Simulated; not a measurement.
# Rh4Sr2B4, PBE: a self-consistent calculation at fixed positions

Program: an electronic-structure code (development build), plane waves with its own PAW datasets. The cell matches entry 7209441 of the Crystallography Open Database, at 1.047 times its volume per atom.

## Input

Lengths are in Å, energies in eV and positions fractional. Keys for the starting density, mixing and convergence are left out.

```yaml
crystal:
  lattice:
    - [0.0, 4.771505, 3.040381]
    - [0.0, -4.771505, 3.040381]
    - [5.417758, 0.0, -3.040381]
  atoms:
    - { symbol: Rh, position: [0.3699, 0.3699, 0.7398] }
    - { symbol: Rh, position: [0.6301, 0.6301, 0.2602] }
    - { symbol: Rh, position: [0.3801, 0.8801, 0.7602] }
    - { symbol: Rh, position: [0.1199, 0.6199, 0.2398] }
    - { symbol: Sr, position: [0.0, 0.0, 0.0] }
    - { symbol: Sr, position: [0.75, 0.25, 0.5] }
    - { symbol: B, position: [0.328, 0.672, 0.0] }
    - { symbol: B, position: [0.672, 0.328, 0.0] }
    - { symbol: B, position: [0.422, 0.578, 0.5] }
    - { symbol: B, position: [0.078, 0.922, 0.5] }
kpoints:
  mp_grid: { grid: [4, 4, 4], shift: [0.5, 0.5, 0.5] }
magnetization:
  spin_polarized: false
scf:
  occupations: { method: fermi_dirac }
  lower_state_search: "off"
hamiltonian:
  pseudopotentials: { kind: paw }
  xc: pbe
basis:
  ecutwfc: 420
```

## Result

- Free energy: -33329.2126 eV per cell, -3332.9213 eV per atom (its zero depends on the PAW datasets)
- Energy extrapolated to zero smearing: -33329.1704 eV per cell
- Valence electrons: 100
- k-points at the start of the run: 15
- Spin: not polarised

Electrons near each atom are the smooth valence density's integral over a sphere (radii in Å: Rh 1.40, Sr 1.40, B 1.15). The spheres may overlap, only waves up to 11 Å⁻¹ are summed, and the values aren't ionic charges.

| Atom | Electrons |
|---|---|
| Rh 1 | 16.59 |
| Rh 2 | 16.59 |
| Rh 3 | 16.59 |
| Rh 4 | 16.59 |
| Sr 5 | 8.09 |
| Sr 6 | 8.09 |
| B 7 | 2.89 |
| B 8 | 2.89 |
| B 9 | 2.89 |
| B 10 | 2.89 |

Long-wave Fourier components of the smooth valence density, as its integral over the cell times exp(-iG·r), in electrons:

| h k l | d, Å | Re | Im |
|---|---|---|---|
| 0 1 0 | 4.635 | -14.1 | 14.1 |
| 0 1 -1 | 4.635 | -14.1 | -14.1 |
| 1 0 0 | 4.635 | -14.1 | -14.1 |
| 1 0 -1 | 4.635 | -14.1 | 14.1 |
| 1 -1 1 | 3.581 | 4.07 | 0.00 |
| 1 -1 -1 | 3.581 | 4.07 | 0.00 |
| 0 1 1 | 2.953 | 19.6 | 19.6 |
| 0 1 -2 | 2.953 | 19.6 | -19.6 |
| 1 0 1 | 2.953 | 19.6 | -19.6 |
| 1 0 -2 | 2.953 | 19.6 | 19.6 |
| 1 -2 0 | 2.728 | -7.08 | 7.08 |
| 1 -2 1 | 2.728 | -7.08 | -7.08 |
| 2 -1 0 | 2.728 | -7.08 | 7.08 |
| 2 -1 -1 | 2.728 | -7.08 | -7.08 |

This state isn't known to be the ground state.
